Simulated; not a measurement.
# Ge4Nd4In2, PBE: a self-consistent calculation at fixed positions

Program: an electronic-structure code (development build), plane waves with its own PAW datasets. The cell is disordered. It was generated, and needn't be a real material.

## Input

Lengths are in Å, energies in eV and positions fractional. Keys for the starting density, mixing and convergence are left out.

```yaml
crystal:
  lattice:
    - [6.008195, 0.15224, -0.582198]
    - [-0.616708, 7.135835, 0.380296]
    - [1.178822, 0.876812, 5.907198]
  atoms:
    - { symbol: Ge, position: [0.939751, 0.231786, 0.967158] }
    - { symbol: Ge, position: [0.79598, 0.994747, 0.511712] }
    - { symbol: Ge, position: [0.201166, 0.460603, 0.109373] }
    - { symbol: Ge, position: [0.486238, 0.745564, 0.204104] }
    - { symbol: Nd, position: [0.205303, 0.498571, 0.587876] }
    - { symbol: Nd, position: [0.284772, 0.06386, 0.378465] }
    - { symbol: Nd, position: [0.691782, 0.61671, 0.801624] }
    - { symbol: Nd, position: [0.731325, 0.397735, 0.343332] }
    - { symbol: In, position: [0.448375, 0.187278, 0.868691] }
    - { symbol: In, position: [0.067009, 0.911788, 0.868169] }
kpoints:
  mp_grid: { grid: [3, 3, 3], shift: [0.0, 0.0, 0.5] }
magnetization:
  spin_polarized: false
scf:
  occupations: { method: fermi_dirac }
  lower_state_search: "off"
hamiltonian:
  pseudopotentials: { kind: paw }
  xc: pbe
basis:
  ecutwfc: 420
```

## Result

- Free energy: -57695.2615 eV per cell, -5769.5262 eV per atom (its zero depends on the PAW datasets)
- Energy extrapolated to zero smearing: -57694.1516 eV per cell
- Valence electrons: 138
- k-points at the start of the run: 14
- Spin: not polarised

Electrons near each atom are the smooth valence density's integral over a sphere (radii in Å: Ge 1.40, Nd 1.40, In 1.40). The spheres may overlap, only waves up to 11 Å⁻¹ are summed, and the values aren't ionic charges.

| Atom | Electrons |
|---|---|
| Ge 1 | 12.97 |
| Ge 2 | 12.83 |
| Ge 3 | 13.01 |
| Ge 4 | 12.86 |
| Nd 5 | 11.66 |
| Nd 6 | 11.62 |
| Nd 7 | 11.61 |
| Nd 8 | 11.63 |
| In 9 | 11.53 |
| In 10 | 11.53 |

Long-wave Fourier components of the smooth valence density, as its integral over the cell times exp(-iG·r), in electrons:

| h k l | d, Å | Re | Im |
|---|---|---|---|
| 0 1 0 | 7.032 | -3.53 | -11.2 |
| 1 0 0 | 5.984 | 1.45 | -4.52 |
| 0 0 1 | 5.949 | 7.74 | -0.83 |
| 0 1 1 | 5.027 | -6.27 | 0.90 |
| 1 -1 0 | 4.763 | 7.32 | 14.5 |
| 1 0 1 | 4.489 | -1.39 | 3.13 |
| 1 1 0 | 4.376 | 1.81 | -6.14 |
| 0 1 -1 | 4.175 | -8.53 | -11.4 |
| 1 0 -1 | 3.993 | 11.3 | -19.6 |
| 1 1 1 | 3.921 | -14.5 | -11.3 |
| 1 -1 -1 | 3.780 | -12.7 | -10.2 |
| 1 -1 1 | 3.659 | 15.5 | 14.2 |
| 0 2 0 | 3.516 | 13.0 | -1.30 |
| 0 2 1 | 3.309 | -17.3 | -0.26 |

This state isn't known to be the ground state.
